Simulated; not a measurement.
# I4W2Ag2S8, r2SCAN: a self-consistent calculation at fixed positions

Program: an electronic-structure code (development build), plane waves with its own PAW datasets. The cell is a slab in vacuum. It was generated, and needn't be a real material.

## Input

Lengths are in Å, energies in eV and positions fractional. Keys for the starting density, mixing and convergence are left out.

```yaml
crystal:
  lattice:
    - [7.28721, 0.0, 0.0]
    - [-1.482123, 11.708259, 0.0]
    - [0.0, 0.0, 21.64720331]
  atoms:
    - { symbol: I, position: [0.949313, 0.315259, 0.54715165] }
    - { symbol: I, position: [0.774673, 0.102727, 0.39266042] }
    - { symbol: I, position: [0.351983, 0.568503, 0.45524469] }
    - { symbol: I, position: [0.525374, 0.78708, 0.60733958] }
    - { symbol: W, position: [0.290444, 0.224198, 0.40997824] }
    - { symbol: W, position: [0.017158, 0.666667, 0.59708299] }
    - { symbol: Ag, position: [0.429929, 0.178017, 0.54049203] }
    - { symbol: Ag, position: [0.870227, 0.709233, 0.46937348] }
    - { symbol: S, position: [0.692271, 0.056987, 0.56944119] }
    - { symbol: S, position: [0.173418, 0.106249, 0.4757684] }
    - { symbol: S, position: [0.072054, 0.359496, 0.40320137] }
    - { symbol: S, position: [0.529306, 0.338646, 0.45631613] }
    - { symbol: S, position: [0.637114, 0.851931, 0.43735745] }
    - { symbol: S, position: [0.144219, 0.795251, 0.53357754] }
    - { symbol: S, position: [0.233438, 0.537298, 0.59749654] }
    - { symbol: S, position: [0.772044, 0.55384, 0.55187341] }
kpoints:
  mp_grid: { grid: [3, 2, 1], shift: [0.5, 0.0, 0.0] }
magnetization:
  spin_polarized: false
scf:
  occupations: { method: fermi_dirac }
  lower_state_search: "off"
hamiltonian:
  pseudopotentials: { kind: paw }
  xc: r2scan
efield:
  axis: 3
  dipole_correction: true
basis:
  ecutwfc: 500
```

## Result

- Free energy: -73350.7323 eV per cell, -4584.4208 eV per atom (its zero depends on the PAW datasets)
- Energy extrapolated to zero smearing: -73350.5070 eV per cell
- Valence electrons: 182
- k-points at the start of the run: 4
- Spin: not polarised

Electrons near each atom are the smooth valence density's integral over a sphere (radii in Å: I 1.40, W 1.40, Ag 1.40, S 1.32). The spheres may overlap, only waves up to 11 Å⁻¹ are summed, and the values aren't ionic charges.

| Atom | Electrons |
|---|---|
| I 1 | 14.92 |
| I 2 | 14.91 |
| I 3 | 14.94 |
| I 4 | 14.92 |
| W 5 | 12.49 |
| W 6 | 12.42 |
| Ag 7 | 17.95 |
| Ag 8 | 17.91 |
| S 9 | 4.85 |
| S 10 | 5.52 |
| S 11 | 5.07 |
| S 12 | 5.21 |
| S 13 | 4.85 |
| S 14 | 5.38 |
| S 15 | 5.12 |
| S 16 | 5.22 |

Long-wave Fourier components of the smooth valence density, as its integral over the cell times exp(-iG·r), in electrons:

| h k l | d, Å | Re | Im |
|---|---|---|---|
| 0 0 1 | 21.647 | -161 | 2.77 |
| 0 1 0 | 11.708 | -8.27 | -3.92 |
| 0 0 2 | 10.824 | 109 | -4.36 |
| 0 1 1 | 10.298 | -10.4 | -2.56 |
| 0 1 -1 | 10.298 | 28.6 | 11.0 |
| 0 1 2 | 7.948 | 15.6 | 4.28 |
| 0 1 -2 | 7.948 | -37.3 | -13.8 |
| 1 0 0 | 7.229 | -1.15 | 1.33 |
| 0 0 3 | 7.216 | -45.2 | 4.19 |
| 1 0 1 | 6.857 | 2.29 | -2.10 |
| 1 0 -1 | 6.857 | -1.42 | 1.74 |
| 1 -1 0 | 6.529 | -3.01 | 11.1 |
| 1 -1 1 | 6.251 | 6.05 | -19.9 |
| 1 -1 -1 | 6.251 | -4.49 | 10.1 |

This state isn't known to be the ground state.
